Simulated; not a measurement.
# WRb, PBEsol: a self-consistent calculation at fixed positions

Program: an electronic-structure code (development build), plane waves with its own PAW datasets. The cell is a known structure type with other elements put in, at an estimated volume. It was generated, and needn't be a real material.

## Input

Lengths are in Å, energies in eV and positions fractional. Keys for the starting density, mixing and convergence are left out.

```yaml
crystal:
  lattice:
    - [0.0, 3.218393, 3.218393]
    - [3.218393, 0.0, 3.218393]
    - [3.218393, 3.218393, 0.0]
  atoms:
    - { symbol: W, position: [0.0, 0.0, 0.0] }
    - { symbol: Rb, position: [0.5, 0.5, 0.5] }
kpoints:
  mp_grid: { grid: [5, 5, 5], shift: [0.0, 0.0, 0.0] }
magnetization:
  spin_polarized: false
scf:
  occupations: { method: fermi_dirac, width: 0.0445 }
  lower_state_search: "off"
hamiltonian:
  pseudopotentials: { kind: paw }
  xc: pbesol
basis:
  ecutwfc: 420
```

## Result

- Free energy: -13464.7878 eV per cell, -6732.3939 eV per atom (its zero depends on the PAW datasets)
- Energy extrapolated to zero smearing: -13464.7628 eV per cell
- Valence electrons: 23
- k-points at the start of the run: 10
- Spin: not polarised

Electrons near each atom are the smooth valence density's integral over a sphere (radii in Å: W 1.40, Rb 1.40). The spheres may overlap, only waves up to 11 Å⁻¹ are summed, and the values aren't ionic charges.

| Atom | Electrons |
|---|---|
| W 1 | 11.95 |
| Rb 2 | 7.58 |

Long-wave Fourier components of the smooth valence density, as its integral over the cell times exp(-iG·r), in electrons:

| h k l | d, Å | Re | Im |
|---|---|---|---|
| 0 1 0 | 3.716 | 3.68 | 0.00 |
| 1 0 0 | 3.716 | 3.68 | 0.00 |
| 1 1 1 | 3.716 | 3.68 | 0.00 |
| 0 0 1 | 3.716 | 3.68 | 0.00 |
| 0 1 1 | 3.218 | 12.3 | 0.00 |
| 1 0 1 | 3.218 | 12.3 | 0.00 |
| 1 1 0 | 3.218 | 12.3 | 0.00 |
| 1 1 2 | 2.276 | 7.59 | 0.00 |
| 1 2 1 | 2.276 | 7.59 | 0.00 |
| 1 -1 0 | 2.276 | 7.59 | 0.00 |
| 2 1 1 | 2.276 | 7.59 | 0.00 |
| 0 1 -1 | 2.276 | 7.59 | 0.00 |
| 1 0 -1 | 2.276 | 7.59 | 0.00 |
| 0 1 2 | 1.941 | 2.08 | 0.00 |

This state isn't known to be the ground state.
